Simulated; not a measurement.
# Mn4C2, BLYP: a self-consistent calculation at fixed positions

Program: an electronic-structure code (development build), plane waves with its own PAW datasets. The cell is a known structure type with other elements put in, at an estimated volume. It was generated, and needn't be a real material.

## Input

Lengths are in Å, energies in eV and positions fractional. Keys for the starting density, mixing and convergence are left out.

```yaml
crystal:
  lattice:
    - [4.915296, 0.0, 0.0]
    - [0.0, 4.445834, 0.0]
    - [0.0, 0.0, 2.951051]
  atoms:
    - { symbol: Mn, position: [0.65875, 0.25295, 0.0] }
    - { symbol: Mn, position: [0.34125, 0.74705, 0.0] }
    - { symbol: Mn, position: [0.15875, 0.24705, 0.5] }
    - { symbol: Mn, position: [0.84125, 0.75295, 0.5] }
    - { symbol: C, position: [0.0, 0.0, 0.0] }
    - { symbol: C, position: [0.5, 0.5, 0.5] }
kpoints:
  mp_grid: { grid: [4, 4, 6], shift: [0.0, 0.5, 0.5] }
magnetization:
  spin_polarized: false
scf:
  occupations: { method: fermi_dirac }
  lower_state_search: "off"
hamiltonian:
  pseudopotentials: { kind: paw }
  xc: blyp
basis:
  ecutwfc: 420
```

## Result

- Free energy: -16127.1854 eV per cell, -2687.8642 eV per atom (its zero depends on the PAW datasets)
- Energy extrapolated to zero smearing: -16126.9900 eV per cell
- Valence electrons: 68
- k-points at the start of the run: 18
- Spin: not polarised

Electrons near each atom are the smooth valence density's integral over a sphere (radii in Å: Mn 1.40, C 1.06). The spheres may overlap, only waves up to 11 Å⁻¹ are summed, and the values aren't ionic charges.

| Atom | Electrons |
|---|---|
| Mn 1 | 15.00 |
| Mn 2 | 15.00 |
| Mn 3 | 15.00 |
| Mn 4 | 15.00 |
| C 5 | 4.07 |
| C 6 | 4.07 |

Long-wave Fourier components of the smooth valence density, as its integral over the cell times exp(-iG·r), in electrons:

| h k l | d, Å | Re | Im |
|---|---|---|---|
| 1 1 0 | 3.297 | 5.57 | 0.00 |
| 1 -1 0 | 3.297 | 5.57 | 0.00 |
| 1 0 1 | 2.530 | -16.2 | 0.00 |
| 1 0 -1 | 2.530 | -16.2 | 0.00 |
| 0 1 1 | 2.459 | 3.00 | 0.00 |
| 0 1 -1 | 2.459 | 3.00 | 0.00 |
| 2 0 0 | 2.458 | -11.1 | 0.00 |
| 0 2 0 | 2.223 | -30.0 | 0.00 |
| 1 1 1 | 2.199 | 27.6 | 0.00 |
| 1 1 -1 | 2.199 | 27.6 | 0.00 |
| 1 -1 1 | 2.199 | -27.6 | 0.00 |
| 1 -1 -1 | 2.199 | -27.6 | 0.00 |
| 2 1 0 | 2.151 | -29.2 | 0.00 |
| 2 -1 0 | 2.151 | 29.2 | 0.00 |

This state isn't known to be the ground state.
